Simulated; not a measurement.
# H4PtNa2, PBE: a self-consistent calculation at fixed positions

Program: an electronic-structure code (development build), plane waves with its own PAW datasets. The cell matches entry 8104240 of the Crystallography Open Database, at 1.000 times its volume per atom.

## Input

Lengths are in Å, energies in eV and positions fractional. Keys for the starting density, mixing and convergence are left out.

```yaml
crystal:
  lattice:
    - [-2.634834, 2.634834, 3.399786]
    - [2.634834, -2.634834, 3.399786]
    - [2.634834, 2.634834, -3.399786]
  atoms:
    - { symbol: H, position: [0.214, 0.214, 0.428] }
    - { symbol: H, position: [0.214, 0.786, 0.0] }
    - { symbol: H, position: [0.786, 0.786, 0.572] }
    - { symbol: H, position: [0.786, 0.214, 0.0] }
    - { symbol: Pt, position: [0.0, 0.0, 0.0] }
    - { symbol: Na, position: [0.75, 0.25, 0.5] }
    - { symbol: Na, position: [0.25, 0.75, 0.5] }
kpoints:
  mp_grid: { grid: [4, 4, 5], shift: [0.0, 0.0, 0.5] }
magnetization:
  spin_polarized: false
scf:
  occupations: { method: fermi_dirac }
  lower_state_search: "off"
hamiltonian:
  pseudopotentials: { kind: paw }
  xc: pbe
basis:
  ecutwfc: 420
```

## Result

- Free energy: -15561.8131 eV per cell, -2223.1162 eV per atom (its zero depends on the PAW datasets)
- Energy extrapolated to zero smearing: -15561.8131 eV per cell
- Valence electrons: 40
- k-points at the start of the run: 27
- Spin: not polarised

Electrons near each atom are the smooth valence density's integral over a sphere (radii in Å: H 0.66, Pt 1.40, Na 1.40). The spheres may overlap, only waves up to 11 Å⁻¹ are summed, and the values aren't ionic charges.

| Atom | Electrons |
|---|---|
| H 1 | 0.74 |
| H 2 | 0.74 |
| H 3 | 0.74 |
| H 4 | 0.74 |
| Pt 5 | 17.54 |
| Na 6 | 8.25 |
| Na 7 | 8.25 |

Long-wave Fourier components of the smooth valence density, as its integral over the cell times exp(-iG·r), in electrons:

| h k l | d, Å | Re | Im |
|---|---|---|---|
| 0 1 0 | 4.165 | 14.5 | 0.00 |
| 0 1 -1 | 4.165 | 14.5 | 0.00 |
| 1 0 0 | 4.165 | 14.5 | 0.00 |
| 1 0 -1 | 4.165 | 14.5 | 0.00 |
| 1 -1 0 | 3.726 | -1.38 | 0.00 |
| 0 0 1 | 3.726 | -1.38 | 0.00 |
| 1 1 -1 | 3.400 | 1.22 | 0.00 |
| 1 -1 1 | 2.635 | 19.7 | 0.00 |
| 1 -1 -1 | 2.635 | 19.7 | 0.00 |
| 0 2 -1 | 2.511 | 21.3 | 0.00 |
| 1 1 0 | 2.511 | 21.3 | 0.00 |
| 1 1 -2 | 2.511 | 21.3 | 0.00 |
| 2 0 -1 | 2.511 | 21.3 | 0.00 |
| 0 1 1 | 2.227 | 7.05 | 0.00 |

This state isn't known to be the ground state.
